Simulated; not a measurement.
# Te2Au2La2, r2SCAN: a self-consistent calculation at fixed positions

Program: an electronic-structure code (development build), plane waves with its own PAW datasets. The cell is a known structure type with other elements put in, at an estimated volume. It was generated, and needn't be a real material.

## Input

Lengths are in Å, energies in eV and positions fractional. Keys for the starting density, mixing and convergence are left out.

```yaml
crystal:
  lattice:
    - [4.783732, 0.0, 0.0]
    - [-2.391866, 4.142836, 0.0]
    - [0.0, 0.0, 8.885571]
  atoms:
    - { symbol: Te, position: [0.3333, 0.6667, 0.75] }
    - { symbol: Te, position: [0.6666, 0.3333, 0.25] }
    - { symbol: Au, position: [0.3333, 0.6667, 0.25] }
    - { symbol: Au, position: [0.6666, 0.3333, 0.75] }
    - { symbol: La, position: [0.0, 0.0, 0.0] }
    - { symbol: La, position: [0.0, 0.0, 0.5] }
kpoints:
  mp_grid: { grid: [4, 4, 2], shift: [0.0, 0.0, 0.0] }
magnetization:
  spin_polarized: false
scf:
  occupations: { method: fermi_dirac }
  lower_state_search: "off"
hamiltonian:
  pseudopotentials: { kind: paw }
  xc: r2scan
basis:
  ecutwfc: 500
```

## Result

- Free energy: -52851.4346 eV per cell, -8808.5724 eV per atom (its zero depends on the PAW datasets)
- Energy extrapolated to zero smearing: -52851.3592 eV per cell
- Valence electrons: 92
- k-points at the start of the run: 14
- Spin: not polarised

Electrons near each atom are the smooth valence density's integral over a sphere (radii in Å: Te 1.40, Au 1.40, La 1.40). The spheres may overlap, only waves up to 11 Å⁻¹ are summed, and the values aren't ionic charges.

| Atom | Electrons |
|---|---|
| Te 1 | 14.16 |
| Te 2 | 14.16 |
| Au 3 | 17.91 |
| Au 4 | 17.91 |
| La 5 | 8.09 |
| La 6 | 8.09 |

Long-wave Fourier components of the smooth valence density, as its integral over the cell times exp(-iG·r), in electrons:

| h k l | d, Å | Re | Im |
|---|---|---|---|
| 0 0 2 | 4.443 | -41.5 | 0.00 |
| 0 1 0 | 4.143 | -14.3 | 0.00 |
| 1 0 0 | 4.143 | -14.3 | -0.01 |
| 1 -1 0 | 4.143 | -14.3 | -0.01 |
| 0 1 1 | 3.755 | 4.79 | 0.00 |
| 0 1 -1 | 3.755 | -4.79 | 0.00 |
| 1 0 1 | 3.755 | -4.79 | 0.00 |
| 1 0 -1 | 3.755 | 4.79 | 0.00 |
| 1 -1 1 | 3.755 | 4.79 | 0.00 |
| 1 -1 -1 | 3.755 | -4.79 | 0.00 |
| 0 1 2 | 3.030 | 29.2 | 0.00 |
| 0 1 -2 | 3.030 | 29.2 | 0.00 |
| 1 0 2 | 3.030 | 29.2 | 0.01 |
| 1 0 -2 | 3.030 | 29.2 | 0.01 |

This state isn't known to be the ground state.
